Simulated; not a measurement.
# EuP2Mn2, r2SCAN: a self-consistent calculation at fixed positions

Program: an electronic-structure code (development build), plane waves with its own PAW datasets. The cell matches entry 1525183 of the Crystallography Open Database, at 0.961 times its volume per atom.

## Input

Lengths are in Å, energies in eV and positions fractional. Keys for the starting density, mixing and convergence are left out.

```yaml
crystal:
  lattice:
    - [4.08860882, 0.0, 0.0]
    - [-2.04430441, 3.5408359, 0.0]
    - [0.0, 0.0, 6.94165447]
  atoms:
    - { symbol: Eu, position: [0.0, 0.0, 0.0] }
    - { symbol: P, position: [0.3333, 0.6667, 0.26] }
    - { symbol: P, position: [0.6667, 0.3333, 0.74] }
    - { symbol: Mn, position: [0.3333, 0.6667, 0.62] }
    - { symbol: Mn, position: [0.6667, 0.3333, 0.38] }
kpoints:
  mp_grid: { grid: [5, 5, 3], shift: [0.0, 0.0, 0.0] }
magnetization:
  spin_polarized: false
scf:
  occupations: { method: fermi_dirac }
  lower_state_search: standard
hamiltonian:
  pseudopotentials: { kind: paw }
  xc: r2scan
basis:
  ecutwfc: 500
```

## Result

- Free energy: -18100.2327 eV per cell, -3620.0465 eV per atom (its zero depends on the PAW datasets)
- Energy extrapolated to zero smearing: -18100.0606 eV per cell
- Valence electrons: 57
- k-points at the start of the run: 24
- Spin: not polarised

Electrons near each atom are the smooth valence density's integral over a sphere (radii in Å: Eu 1.40, P 1.39, Mn 1.40). The spheres may overlap, only waves up to 11 Å⁻¹ are summed, and the values aren't ionic charges.

| Atom | Electrons |
|---|---|
| Eu 1 | 14.68 |
| P 2 | 4.62 |
| P 3 | 4.62 |
| Mn 4 | 14.32 |
| Mn 5 | 14.32 |

Long-wave Fourier components of the smooth valence density, as its integral over the cell times exp(-iG·r), in electrons:

| h k l | d, Å | Re | Im |
|---|---|---|---|
| 0 0 1 | 6.942 | -5.87 | 0.00 |
| 1 -1 0 | 3.541 | -2.88 | 0.00 |
| 0 1 0 | 3.541 | -2.87 | 0.00 |
| 1 0 0 | 3.541 | -2.87 | 0.00 |
| 0 0 2 | 3.471 | 7.47 | 0.00 |
| 1 -1 1 | 3.154 | 8.60 | 0.00 |
| 1 -1 -1 | 3.154 | 27.2 | 0.00 |
| 0 1 1 | 3.154 | 8.58 | 0.00 |
| 0 1 -1 | 3.154 | 27.2 | 0.00 |
| 1 0 1 | 3.154 | 27.2 | 0.00 |
| 1 0 -1 | 3.154 | 8.58 | 0.00 |
| 1 -1 2 | 2.479 | 23.8 | 0.00 |
| 1 -1 -2 | 2.479 | -7.05 | 0.00 |
| 0 1 2 | 2.479 | 23.8 | 0.00 |

This state isn't known to be the ground state.
